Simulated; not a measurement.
# SiCu3, r2SCAN +U: a self-consistent calculation at fixed positions

Program: an electronic-structure code (development build), plane waves with its own PAW datasets. The cell is a known structure type with other elements put in, at an estimated volume. It was generated, and needn't be a real material.

## Input

Lengths are in Å, energies in eV and positions fractional. Keys for the starting density, mixing and convergence are left out.

```yaml
crystal:
  lattice:
    - [3.72473689, 0.0, 0.0]
    - [0.0, 3.72473689, 0.0]
    - [0.0, 0.0, 3.72473689]
  atoms:
    - { symbol: Si, position: [0.0, 0.0, 0.0] }
    - { symbol: Cu, position: [0.0, 0.5, 0.5] }
    - { symbol: Cu, position: [0.5, 0.0, 0.5] }
    - { symbol: Cu, position: [0.5, 0.5, 0.0] }
kpoints:
  mp_grid: { grid: [5, 5, 5], shift: [0.0, 0.0, 0.0] }
magnetization:
  spin_polarized: false
scf:
  occupations: { method: fermi_dirac }
  lower_state_search: "off"
hamiltonian:
  pseudopotentials: { kind: paw }
  xc: r2scan
  hubbard:
    projectors: all-electron-ortho-atomic
    sites: [{ species: Cu, l: d, u_eff: 3.46 }]
basis:
  ecutwfc: 500
```

## Result

- Free energy: -20531.5490 eV per cell, -5132.8872 eV per atom (its zero depends on the PAW datasets)
- Energy extrapolated to zero smearing: -20531.5144 eV per cell
- Valence electrons: 61
- k-points at the start of the run: 10
- Spin: not polarised

Electrons near each atom are the smooth valence density's integral over a sphere (radii in Å: Si 1.40, Cu 1.40). The spheres may overlap, only waves up to 11 Å⁻¹ are summed, and the values aren't ionic charges.

| Atom | Electrons |
|---|---|
| Si 1 | 3.22 |
| Cu 2 | 18.70 |
| Cu 3 | 18.70 |
| Cu 4 | 18.70 |

Eigenvalues of the Hubbard occupation matrices (for one spin):

- Cu 2 3d: 0.95 0.98 0.98 0.99 0.99
- Cu 3 3d: 0.95 0.98 0.98 0.99 0.99
- Cu 4 3d: 0.95 0.98 0.98 0.99 0.99

Long-wave Fourier components of the smooth valence density, as the integral over the cell of the density times exp(-iG·r), in electrons:

| h k l | d, Å | Re | Im |
|---|---|---|---|
| 0 0 1 | 3.725 | -14.2 | 0.00 |
| 0 1 0 | 3.725 | -14.2 | 0.00 |
| 1 0 0 | 3.725 | -14.2 | 0.00 |
| 0 1 1 | 2.634 | -13.1 | 0.00 |
| 0 1 -1 | 2.634 | -13.1 | 0.00 |
| 1 0 1 | 2.634 | -13.1 | 0.00 |
| 1 0 -1 | 2.634 | -13.1 | 0.00 |
| 1 1 0 | 2.634 | -13.1 | 0.00 |
| 1 -1 0 | 2.634 | -13.1 | 0.00 |
| 1 1 1 | 2.151 | 36.2 | 0.00 |
| 1 1 -1 | 2.151 | 36.2 | 0.00 |
| 1 -1 1 | 2.151 | 36.2 | 0.00 |
| 1 -1 -1 | 2.151 | 36.2 | 0.00 |
| 0 0 2 | 1.862 | 32.2 | 0.00 |

This state isn't known to be the ground state.
